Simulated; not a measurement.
# Ag2Ba2Sb2, HSE06: a self-consistent calculation at fixed positions

Program: an electronic-structure code (development build), plane waves with its own PAW datasets. The cell is a known structure type with other elements put in, at an estimated volume. It was generated, and needn't be a real material.

## Input

Lengths are in Å, energies in eV and positions fractional. Keys for the starting density, mixing and convergence are left out.

```yaml
crystal:
  lattice:
    - [4.755676, 0.0, 0.0]
    - [-2.377838, 4.11854, 0.0]
    - [0.0, 0.0, 9.316957]
  atoms:
    - { symbol: Ag, position: [0.0, 0.0, 0.0] }
    - { symbol: Ag, position: [0.0, 0.0, 0.5] }
    - { symbol: Ba, position: [0.3333, 0.6667, 0.25] }
    - { symbol: Ba, position: [0.6666, 0.3333, 0.75] }
    - { symbol: Sb, position: [0.3333, 0.6667, 0.75] }
    - { symbol: Sb, position: [0.6666, 0.3333, 0.25] }
kpoints:
  mp_grid: { grid: [3, 3, 1], shift: [0, 0, 0] }
magnetization:
  spin_polarized: false
scf:
  occupations: { method: fermi_dirac }
hamiltonian:
  pseudopotentials: { kind: paw }
  xc: hse06
basis:
  ecutwfc: 420
```

## Result

The hybrid ran on the mesh above. Its free energy and density were then corrected to a 5×5×2 mesh, by adding the change that a PBE run showed between the two meshes.

- Free energy: -40069.6055 eV per cell, -6678.2676 eV per atom (its zero depends on the PAW datasets)
- Valence electrons: 88
- k-points at the start of the run: 4
- Spin: not polarised

Electrons near each atom are the smooth valence density's integral over a sphere (radii in Å: Ag 1.40, Ba 1.40, Sb 1.40). The spheres may overlap, only waves up to 11 Å⁻¹ are summed, and the values aren't ionic charges.

| Atom | Electrons |
|---|---|
| Ag 1 | 17.90 |
| Ag 2 | 17.90 |
| Ba 3 | 7.67 |
| Ba 4 | 7.67 |
| Sb 5 | 13.38 |
| Sb 6 | 13.38 |

Long-wave Fourier components of the smooth valence density, as its integral over the cell times exp(-iG·r), in electrons:

| h k l | d, Å | Re | Im |
|---|---|---|---|
| 0 0 2 | 4.659 | -4.34 | 0.00 |
| 0 1 0 | 4.119 | 13.9 | 0.00 |
| 1 0 0 | 4.119 | 13.9 | -0.01 |
| 1 -1 0 | 4.119 | 13.9 | -0.01 |
| 0 1 1 | 3.767 | -9.89 | 0.00 |
| 0 1 -1 | 3.767 | 9.89 | 0.00 |
| 1 0 1 | 3.767 | 9.90 | 0.00 |
| 1 0 -1 | 3.767 | -9.90 | 0.00 |
| 1 -1 1 | 3.767 | -9.90 | 0.00 |
| 1 -1 -1 | 3.767 | 9.90 | 0.00 |
| 0 1 2 | 3.086 | 38.5 | 0.00 |
| 0 1 -2 | 3.086 | 38.5 | 0.00 |
| 1 0 2 | 3.086 | 38.5 | 0.00 |
| 1 0 -2 | 3.086 | 38.5 | 0.00 |

This state isn't known to be the ground state.
